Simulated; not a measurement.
# CeCuSn3, r2SCAN: a self-consistent calculation at fixed positions

Program: an electronic-structure code (development build), plane waves with its own PAW datasets. The cell is a slab in vacuum. It was generated, and needn't be a real material.

## Input

Lengths are in Å, energies in eV and positions fractional. Keys for the starting density, mixing and convergence are left out.

```yaml
crystal:
  lattice:
    - [4.555904, 0.0, 0.0]
    - [2.590947, -13.04307, 0.0]
    - [0.0, 0.0, 18.72418263]
  atoms:
    - { symbol: Ce, position: [0.997055, 0.999556, 0.54237373], spin: 1.0 }
    - { symbol: Cu, position: [0.41998, 0.199079, 0.53214248], spin: 1.0 }
    - { symbol: Sn, position: [0.872283, 0.25502, 0.4539584] }
    - { symbol: Sn, position: [0.294053, 0.414484, 0.51149816] }
    - { symbol: Sn, position: [0.597722, 0.791665, 0.5460416] }
kpoints:
  mp_grid: { grid: [4, 2, 1], shift: [0.0, 0.0, 0.0] }
magnetization:
  spin_polarized: true
scf:
  occupations: { method: gaussian, width: 0.1783 }
hamiltonian:
  pseudopotentials: { kind: paw }
  xc: r2scan
efield:
  axis: 3
  dipole_correction: true
basis:
  ecutwfc: 500
```

## Result

- Free energy: -31331.0342 eV per cell, -6266.2068 eV per atom (its zero depends on the PAW datasets)
- Energy extrapolated to zero smearing: -31330.9875 eV per cell
- Valence electrons: 73
- k-points at the start of the run: 6
- Spin: collinear
- Total spin moment of the cell: about 3.1 μB

Electrons near each atom are the smooth valence density's integral over a sphere (radii in Å: Ce 1.40, Cu 1.40, Sn 1.40). The spheres may overlap, only waves up to 11 Å⁻¹ are summed, and the values aren't ionic charges. The spin moments are the program's own, from other spheres that don't overlap.

| Atom | Electrons | Spin moment, μB |
|---|---|---|
| Ce 1 | 9.21 | 1.44 |
| Cu 2 | 18.21 | -0.02 |
| Sn 3 | 12.07 | 0.09 |
| Sn 4 | 11.99 | -0.10 |
| Sn 5 | 12.03 | 0.82 |

Long-wave Fourier components of the smooth valence density, as its integral over the cell times exp(-iG·r), in electrons:

| h k l | d, Å | Re | Im |
|---|---|---|---|
| 0 0 1 | 18.724 | -69.8 | 7.80 |
| 0 1 0 | 13.043 | 8.45 | -25.1 |
| 0 1 1 | 10.702 | -11.2 | 28.7 |
| 0 1 -1 | 10.702 | -4.19 | 20.2 |
| 0 0 2 | 9.362 | 61.0 | -14.5 |
| 0 1 2 | 7.606 | 11.5 | -30.3 |
| 0 1 -2 | 7.606 | -0.39 | -14.9 |
| 0 2 0 | 6.521 | -22.2 | 6.93 |
| 0 0 3 | 6.241 | -48.5 | 19.4 |
| 0 2 1 | 6.159 | 20.9 | -6.29 |
| 0 2 -1 | 6.159 | 21.3 | -6.96 |
| 0 1 3 | 5.630 | -9.52 | 29.6 |
| 0 1 -3 | 5.630 | 4.18 | 9.84 |
| 0 2 2 | 5.351 | -17.8 | 5.44 |

This state isn't known to be the ground state. An open f shell has many self-consistent states, and a run often ends in a higher one.
